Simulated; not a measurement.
# Sm4Dy2Ge4, r2SCAN: a self-consistent calculation at fixed positions

Program: an electronic-structure code (development build), plane waves with its own PAW datasets. The cell is a known structure type with other elements put in, at an estimated volume. It was generated, and needn't be a real material.

## Input

Lengths are in Å, energies in eV and positions fractional. Keys for the starting density, mixing and convergence are left out.

```yaml
crystal:
  lattice:
    - [7.362494, 0.0, 0.0]
    - [0.0, 7.362494, 0.0]
    - [0.0, 0.0, 4.252952]
  atoms:
    - { symbol: Sm, position: [0.17864, 0.67864, 0.5] }
    - { symbol: Sm, position: [0.32136, 0.17864, 0.5] }
    - { symbol: Sm, position: [0.82136, 0.32136, 0.5] }
    - { symbol: Sm, position: [0.67864, 0.82136, 0.5] }
    - { symbol: Dy, position: [0.0, 0.0, 0.0] }
    - { symbol: Dy, position: [0.5, 0.5, 0.0] }
    - { symbol: Ge, position: [0.37987, 0.87987, 0.0] }
    - { symbol: Ge, position: [0.12013, 0.37987, 0.0] }
    - { symbol: Ge, position: [0.62013, 0.12013, 0.0] }
    - { symbol: Ge, position: [0.87987, 0.62013, 0.0] }
kpoints:
  mp_grid: { grid: [3, 3, 4], shift: [0.5, 0.5, 0.5] }
magnetization:
  spin_polarized: false
scf:
  occupations: { method: fermi_dirac }
hamiltonian:
  pseudopotentials: { kind: paw }
  xc: r2scan
basis:
  ecutwfc: 500
```

## Result

- Free energy: -71458.4457 eV per cell, -7145.8446 eV per atom (its zero depends on the PAW datasets)
- Energy extrapolated to zero smearing: -71457.8965 eV per cell
- Valence electrons: 160
- k-points at the start of the run: 18 (the crystal's symmetry wasn't imposed)
- Spin: not polarised

Electrons near each atom are the smooth valence density's integral over a sphere (radii in Å: Sm 1.40, Dy 1.40, Ge 1.40). The spheres may overlap, only waves up to 11 Å⁻¹ are summed, and the values aren't ionic charges.

| Atom | Electrons |
|---|---|
| Sm 1 | 13.77 |
| Sm 2 | 13.77 |
| Sm 3 | 13.77 |
| Sm 4 | 13.77 |
| Dy 5 | 17.90 |
| Dy 6 | 17.90 |
| Ge 7 | 13.26 |
| Ge 8 | 13.26 |
| Ge 9 | 13.26 |
| Ge 10 | 13.26 |

Long-wave Fourier components of the smooth valence density, as its integral over the cell times exp(-iG·r), in electrons:

| h k l | d, Å | Re | Im |
|---|---|---|---|
| 1 1 0 | 5.206 | -2.06 | 0.00 |
| 1 -1 0 | 5.206 | -2.06 | 0.00 |
| 0 0 1 | 4.253 | 31.3 | 0.00 |
| 0 2 0 | 3.681 | 5.50 | 0.00 |
| 2 0 0 | 3.681 | 5.50 | 0.00 |
| 1 1 1 | 3.294 | 12.1 | 0.00 |
| 1 1 -1 | 3.294 | 12.1 | 0.00 |
| 1 -1 1 | 3.294 | 12.1 | 0.00 |
| 1 -1 -1 | 3.294 | 12.1 | 0.00 |
| 1 2 0 | 3.293 | 1.69 | 0.00 |
| 1 -2 0 | 3.293 | -1.69 | 0.00 |
| 2 1 0 | 3.293 | -1.67 | 0.00 |
| 2 -1 0 | 3.293 | 1.67 | 0.00 |
| 0 2 1 | 2.783 | 46.0 | -0.01 |

This state isn't known to be the ground state.
